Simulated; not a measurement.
# Rb2O4Tb2, r2SCAN: a self-consistent calculation at fixed positions

Program: an electronic-structure code (development build), plane waves with its own PAW datasets. The cell is disordered. It was generated, and needn't be a real material.

## Input

Lengths are in Å, energies in eV and positions fractional. Keys for the starting density, mixing and convergence are left out.

```yaml
crystal:
  lattice:
    - [5.070204, -1.243462, -0.113955]
    - [-0.911146, 5.201806, -0.216362]
    - [0.375308, -0.270573, 6.05045]
  atoms:
    - { symbol: Rb, position: [0.278445, 0.47887, 0.053439] }
    - { symbol: Rb, position: [0.918408, 0.861391, 0.267929] }
    - { symbol: O, position: [0.645775, 0.559893, 0.667119] }
    - { symbol: O, position: [0.769166, 0.493943, 0.943323] }
    - { symbol: O, position: [0.5793, 0.229247, 0.151232] }
    - { symbol: O, position: [0.8038, 0.04695, 0.840809] }
    - { symbol: Tb, position: [0.410242, 0.067442, 0.668403] }
    - { symbol: Tb, position: [0.033773, 0.439887, 0.564927] }
kpoints:
  mp_grid: { grid: [4, 4, 3], shift: [0.5, 0.5, 0.5] }
magnetization:
  spin_polarized: false
scf:
  occupations: { method: gaussian, width: 0.1629 }
  lower_state_search: standard
hamiltonian:
  pseudopotentials: { kind: paw }
  xc: r2scan
basis:
  ecutwfc: 500
```

## Result

- Free energy: -28726.9060 eV per cell, -3590.8632 eV per atom (its zero depends on the PAW datasets)
- Energy extrapolated to zero smearing: -28726.8193 eV per cell
- Valence electrons: 80
- k-points at the start of the run: 24
- Spin: not polarised

Electrons near each atom are the smooth valence density's integral over a sphere (radii in Å: Rb 1.40, O 0.95, Tb 1.40). The spheres may overlap, only waves up to 11 Å⁻¹ are summed, and the values aren't ionic charges.

| Atom | Electrons |
|---|---|
| Rb 1 | 7.58 |
| Rb 2 | 7.54 |
| O 3 | 5.51 |
| O 4 | 5.44 |
| O 5 | 5.41 |
| O 6 | 5.48 |
| Tb 7 | 16.85 |
| Tb 8 | 16.91 |

Long-wave Fourier components of the smooth valence density, as its integral over the cell times exp(-iG·r), in electrons:

| h k l | d, Å | Re | Im |
|---|---|---|---|
| 0 0 1 | 6.040 | -8.05 | 18.3 |
| 0 1 0 | 4.826 | -6.97 | -13.0 |
| 1 0 0 | 4.784 | 0.62 | 3.39 |
| 1 -1 0 | 4.380 | -11.8 | -7.31 |
| 0 1 -1 | 3.932 | -5.66 | -0.60 |
| 1 0 1 | 3.772 | -6.56 | 1.45 |
| 1 0 -1 | 3.729 | -8.16 | 13.8 |
| 1 -1 1 | 3.700 | 13.1 | -9.33 |
| 0 1 1 | 3.627 | 6.94 | 3.02 |
| 1 -1 -1 | 3.409 | 7.13 | 9.86 |
| 0 0 2 | 3.020 | -0.93 | -21.5 |
| 1 1 0 | 2.873 | -16.2 | 3.51 |
| 0 1 -2 | 2.661 | -11.0 | -7.37 |
| 1 1 -1 | 2.638 | 4.11 | 19.6 |

This state isn't known to be the ground state.
